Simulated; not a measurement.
# Tm2Pb6, r2SCAN: a self-consistent calculation at fixed positions

Program: an electronic-structure code (development build), plane waves with its own PAW datasets. The cell is strained, with displaced atoms. It was generated, and needn't be a real material.

## Input

Lengths are in Å, energies in eV and positions fractional. Keys for the starting density, mixing and convergence are left out.

```yaml
crystal:
  lattice:
    - [4.616033, -0.082888, -4.678447]
    - [-0.070617, 4.714237, 0.012272]
    - [4.618399, -0.058345, 4.680812]
  atoms:
    - { symbol: Tm, position: [0.001757, 0.987468, 0.999346] }
    - { symbol: Tm, position: [0.556708, 0.956713, 0.529097] }
    - { symbol: Pb, position: [0.27062, 0.46807, 0.772566] }
    - { symbol: Pb, position: [0.803534, 0.526675, 0.220822] }
    - { symbol: Pb, position: [0.01285, 0.925552, 0.517578] }
    - { symbol: Pb, position: [0.505372, 0.922895, 0.017617] }
    - { symbol: Pb, position: [0.187884, 0.412183, 0.242731] }
    - { symbol: Pb, position: [0.738759, 0.477529, 0.669744] }
kpoints:
  mp_grid: { grid: [3, 4, 3], shift: [0.0, 0.5, 0.0] }
magnetization:
  spin_polarized: false
scf:
  occupations: { method: fermi_dirac, width: 0.0211 }
  lower_state_search: standard
hamiltonian:
  pseudopotentials: { kind: paw }
  xc: r2scan
basis:
  ecutwfc: 500
```

## Result

- Free energy: -97368.5154 eV per cell, -12171.0644 eV per atom (its zero depends on the PAW datasets)
- Energy extrapolated to zero smearing: -97368.4967 eV per cell
- Valence electrons: 130
- k-points at the start of the run: 18
- Spin: not polarised

Electrons near each atom are the smooth valence density's integral over a sphere (radii in Å: Tm 1.40, Pb 1.40). The spheres may overlap, only waves up to 11 Å⁻¹ are summed, and the values aren't ionic charges.

| Atom | Electrons |
|---|---|
| Tm 1 | 21.03 |
| Tm 2 | 21.04 |
| Pb 3 | 12.14 |
| Pb 4 | 12.36 |
| Pb 5 | 12.22 |
| Pb 6 | 12.13 |
| Pb 7 | 12.27 |
| Pb 8 | 12.29 |

Long-wave Fourier components of the smooth valence density, as its integral over the cell times exp(-iG·r), in electrons:

| h k l | d, Å | Re | Im |
|---|---|---|---|
| 0 0 1 | 6.574 | -1.00 | 2.48 |
| 1 0 0 | 6.570 | 7.40 | 6.81 |
| 0 1 0 | 4.713 | 16.2 | 8.97 |
| 1 0 -1 | 4.680 | 16.8 | -0.49 |
| 1 0 1 | 4.616 | 17.0 | -21.0 |
| 1 -1 0 | 3.876 | 5.57 | 8.25 |
| 0 1 -1 | 3.863 | 3.21 | -5.85 |
| 0 1 1 | 3.798 | 0.74 | 0.28 |
| 1 1 0 | 3.784 | -10.3 | -0.31 |
| 1 -1 1 | 3.349 | 14.8 | 2.58 |
| 1 -1 -1 | 3.329 | 17.3 | -0.13 |
| 1 1 -1 | 3.312 | 20.2 | -13.2 |
| 0 0 2 | 3.287 | 19.9 | -17.9 |
| 2 0 0 | 3.285 | 16.9 | -12.9 |

This state isn't known to be the ground state.
